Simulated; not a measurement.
# EuHg4, PBE: a self-consistent calculation at fixed positions

Program: an electronic-structure code (development build), plane waves with its own PAW datasets. The cell is a crystal's, with a point defect. It was generated, and needn't be a real material.

## Input

Lengths are in Å, energies in eV and positions fractional. Keys for the starting density, mixing and convergence are left out.

```yaml
crystal:
  lattice:
    - [4.994858, 0.017568, 0.099865]
    - [-2.407768, 4.313943, 3.608722]
    - [2.556661, -4.379406, 3.784636]
  atoms:
    - { symbol: Eu, position: [0.05889, 0.005112, 0.944058] }
    - { symbol: Hg, position: [0.34369, 0.062671, 0.438444] }
    - { symbol: Hg, position: [0.230969, 0.596746, 0.923243] }
    - { symbol: Hg, position: [0.698411, 0.400283, 0.089429] }
    - { symbol: Hg, position: [0.684922, 0.923646, 0.607083] }
kpoints:
  mp_grid: { grid: [4, 3, 3], shift: [0.0, 0.5, 0.5] }
magnetization:
  spin_polarized: false
scf:
  occupations: { method: fermi_dirac }
  lower_state_search: "off"
hamiltonian:
  pseudopotentials: { kind: paw }
  xc: pbe
basis:
  ecutwfc: 420
```

## Result

- Free energy: -64013.1037 eV per cell, -12802.6207 eV per atom (its zero depends on the PAW datasets)
- Energy extrapolated to zero smearing: -64012.6279 eV per cell
- Valence electrons: 97
- k-points at the start of the run: 19
- Spin: not polarised

Electrons near each atom are the smooth valence density's integral over a sphere (radii in Å: Eu 1.40, Hg 1.40). The spheres may overlap, only waves up to 11 Å⁻¹ are summed, and the values aren't ionic charges.

| Atom | Electrons |
|---|---|
| Eu 1 | 14.75 |
| Hg 2 | 18.59 |
| Hg 3 | 18.78 |
| Hg 4 | 18.73 |
| Hg 5 | 18.61 |

Long-wave Fourier components of the smooth valence density, as its integral over the cell times exp(-iG·r), in electrons:

| h k l | d, Å | Re | Im |
|---|---|---|---|
| 0 0 1 | 5.684 | 13.5 | 7.92 |
| 0 1 0 | 5.585 | 16.9 | 0.62 |
| 0 1 -1 | 4.355 | -19.2 | -8.68 |
| 1 0 0 | 4.345 | -6.59 | -3.90 |
| 1 -1 1 | 4.317 | -27.9 | -0.63 |
| 1 0 1 | 4.215 | 23.6 | 2.31 |
| 1 -1 0 | 4.061 | -5.38 | -6.93 |
| 0 1 1 | 3.694 | -46.7 | 7.40 |
| 1 -1 2 | 3.035 | 3.35 | -8.53 |
| 1 1 0 | 3.023 | 4.84 | 0.89 |
| 1 0 -1 | 2.994 | 14.5 | -8.98 |
| 1 -2 1 | 2.947 | 15.2 | 10.5 |
| 1 0 2 | 2.869 | 39.9 | 1.12 |
| 1 1 1 | 2.851 | 23.2 | -1.29 |

This state isn't known to be the ground state.
